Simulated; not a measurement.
# O4Ag2Ni2, r2SCAN +U: a self-consistent calculation at fixed positions

Program: an electronic-structure code (development build), plane waves with its own PAW datasets. The cell is a known structure type with other elements put in, at an estimated volume. It was generated, and needn't be a real material.

## Input

Lengths are in Å, energies in eV and positions fractional. Keys for the starting density, mixing and convergence are left out.

```yaml
crystal:
  lattice:
    - [1.4763876, 2.55717767, 0.0]
    - [-2.95277521, 5.11435535, 0.0]
    - [0.0, -1.70478174, 6.0973207]
  atoms:
    - { symbol: O, position: [0.125, 0.0625, 0.375] }
    - { symbol: O, position: [0.125, 0.5625, 0.375] }
    - { symbol: O, position: [0.875, 0.4375, 0.625] }
    - { symbol: O, position: [0.875, 0.9375, 0.625] }
    - { symbol: Ag, position: [0.0, 0.0, 0.0] }
    - { symbol: Ag, position: [0.0, 0.5, 0.0] }
    - { symbol: Ni, position: [0.5, 0.25, 0.5] }
    - { symbol: Ni, position: [0.5, 0.75, 0.5] }
kpoints:
  mp_grid: { grid: [7, 4, 3], shift: [0.0, 0.5, 0.5] }
magnetization:
  spin_polarized: true
scf:
  occupations: { method: fermi_dirac }
hamiltonian:
  pseudopotentials: { kind: paw }
  xc: r2scan
  hubbard:
    projectors: all-electron-ortho-atomic
    sites: [{ species: Ni, l: d, u_eff: 4.95 }]
basis:
  ecutwfc: 500
```

## Result

- Free energy: -29163.3777 eV per cell, -3645.4222 eV per atom (its zero depends on the PAW datasets)
- Energy extrapolated to zero smearing: -29163.3400 eV per cell
- Valence electrons: 98
- k-points at the start of the run: 42
- Spin: collinear
- Total spin moment of the cell: about 2.0 μB

Electrons near each atom are the smooth valence density's integral over a sphere (radii in Å: O 0.95, Ag 1.40, Ni 1.38). The spheres may overlap, only waves up to 11 Å⁻¹ are summed, and the values aren't ionic charges. The spin moments are the program's own, from other spheres that don't overlap.

| Atom | Electrons | Spin moment, μB |
|---|---|---|
| O 1 | 5.73 | -0.14 |
| O 2 | 5.73 | -0.14 |
| O 3 | 5.73 | -0.14 |
| O 4 | 5.73 | -0.14 |
| Ag 5 | 17.91 | -0.01 |
| Ag 6 | 17.91 | -0.01 |
| Ni 7 | 19.14 | 1.21 |
| Ni 8 | 19.14 | 1.21 |

Long-wave Fourier components of the smooth valence density, as its integral over the cell times exp(-iG·r), in electrons:

| h k l | d, Å | Re | Im |
|---|---|---|---|
| 0 0 1 | 6.097 | -15.0 | 0.00 |
| 0 0 2 | 3.049 | 52.5 | 0.00 |
| 0 2 0 | 2.533 | 8.43 | 0.00 |
| 1 0 0 | 2.533 | 8.43 | 0.00 |
| 1 2 -1 | 2.533 | 8.43 | 0.00 |
| 1 0 -1 | 2.463 | 45.6 | 0.00 |
| 1 2 0 | 2.463 | 45.6 | 0.00 |
| 0 2 -1 | 2.463 | 45.6 | 0.00 |
| 0 2 1 | 2.232 | 28.2 | 0.00 |
| 1 2 -2 | 2.232 | 28.2 | 0.00 |
| 1 0 1 | 2.232 | 28.2 | 0.00 |
| 1 2 1 | 2.096 | -12.9 | 0.00 |
| 1 0 -2 | 2.096 | -12.9 | 0.00 |
| 0 2 -2 | 2.096 | -12.9 | 0.00 |

This state isn't known to be the ground state.
